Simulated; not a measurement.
# Zn2Fe4O8, r2SCAN: a self-consistent calculation at fixed positions

Program: an electronic-structure code (development build), plane waves with its own PAW datasets. The cell is a known structure type with other elements put in, at an estimated volume. It was generated, and needn't be a real material.

## Input

Lengths are in Å, energies in eV and positions fractional. Keys for the starting density, mixing and convergence are left out.

```yaml
crystal:
  lattice:
    - [0.0, 4.096598, 4.096598]
    - [4.096598, 0.0, 4.096598]
    - [4.096598, 4.096598, 0.0]
  atoms:
    - { symbol: Zn, position: [0.0, 0.0, 0.0] }
    - { symbol: Zn, position: [0.25, 0.25, 0.25] }
    - { symbol: Fe, position: [0.625, 0.625, 0.625] }
    - { symbol: Fe, position: [0.125, 0.625, 0.625] }
    - { symbol: Fe, position: [0.625, 0.625, 0.125] }
    - { symbol: Fe, position: [0.625, 0.125, 0.625] }
    - { symbol: O, position: [0.394, 0.394, 0.394] }
    - { symbol: O, position: [0.432, 0.856, 0.856] }
    - { symbol: O, position: [0.394, 0.394, 0.818] }
    - { symbol: O, position: [0.856, 0.432, 0.856] }
    - { symbol: O, position: [0.818, 0.394, 0.394] }
    - { symbol: O, position: [0.856, 0.856, 0.856] }
    - { symbol: O, position: [0.394, 0.818, 0.394] }
    - { symbol: O, position: [0.856, 0.856, 0.432] }
kpoints:
  mp_grid: { grid: [4, 4, 4], shift: [0.0, 0.0, 0.0] }
magnetization:
  spin_polarized: false
scf:
  occupations: { method: fermi_dirac }
  lower_state_search: "off"
hamiltonian:
  pseudopotentials: { kind: paw }
  xc: r2scan
basis:
  ecutwfc: 500
```

## Result

- Free energy: -29141.3440 eV per cell, -2081.5246 eV per atom (its zero depends on the PAW datasets)
- Energy extrapolated to zero smearing: -29141.0174 eV per cell
- Valence electrons: 136
- k-points at the start of the run: 8
- Spin: not polarised

Electrons near each atom are the smooth valence density's integral over a sphere (radii in Å: Zn 1.40, Fe 1.40, O 0.95). The spheres may overlap, only waves up to 11 Å⁻¹ are summed, and the values aren't ionic charges.

| Atom | Electrons |
|---|---|
| Zn 1 | 11.44 |
| Zn 2 | 11.44 |
| Fe 3 | 17.08 |
| Fe 4 | 17.08 |
| Fe 5 | 17.08 |
| Fe 6 | 17.08 |
| O 7 | 5.79 |
| O 8 | 5.79 |
| O 9 | 5.79 |
| O 10 | 5.79 |
| O 11 | 5.79 |
| O 12 | 5.79 |
| O 13 | 5.79 |
| O 14 | 5.79 |

Long-wave Fourier components of the smooth valence density, as its integral over the cell times exp(-iG·r), in electrons:

| h k l | d, Å | Re | Im |
|---|---|---|---|
| 0 0 1 | 4.730 | -14.6 | 14.6 |
| 0 1 0 | 4.730 | -14.6 | 14.6 |
| 1 0 0 | 4.730 | -14.6 | 14.6 |
| 1 1 1 | 4.730 | -14.6 | -14.6 |
| 0 1 -1 | 2.897 | 18.4 | 0.00 |
| 1 0 -1 | 2.897 | 18.4 | 0.00 |
| 1 1 2 | 2.897 | 18.4 | 0.00 |
| 1 2 1 | 2.897 | 18.4 | 0.00 |
| 1 -1 0 | 2.897 | 18.4 | 0.00 |
| 2 1 1 | 2.897 | 18.4 | 0.00 |
| 0 1 2 | 2.470 | 20.4 | 20.4 |
| 0 2 1 | 2.470 | 20.4 | 20.4 |
| 1 0 2 | 2.470 | 20.4 | 20.4 |
| 1 2 2 | 2.470 | 20.4 | -20.4 |

This state isn't known to be the ground state.
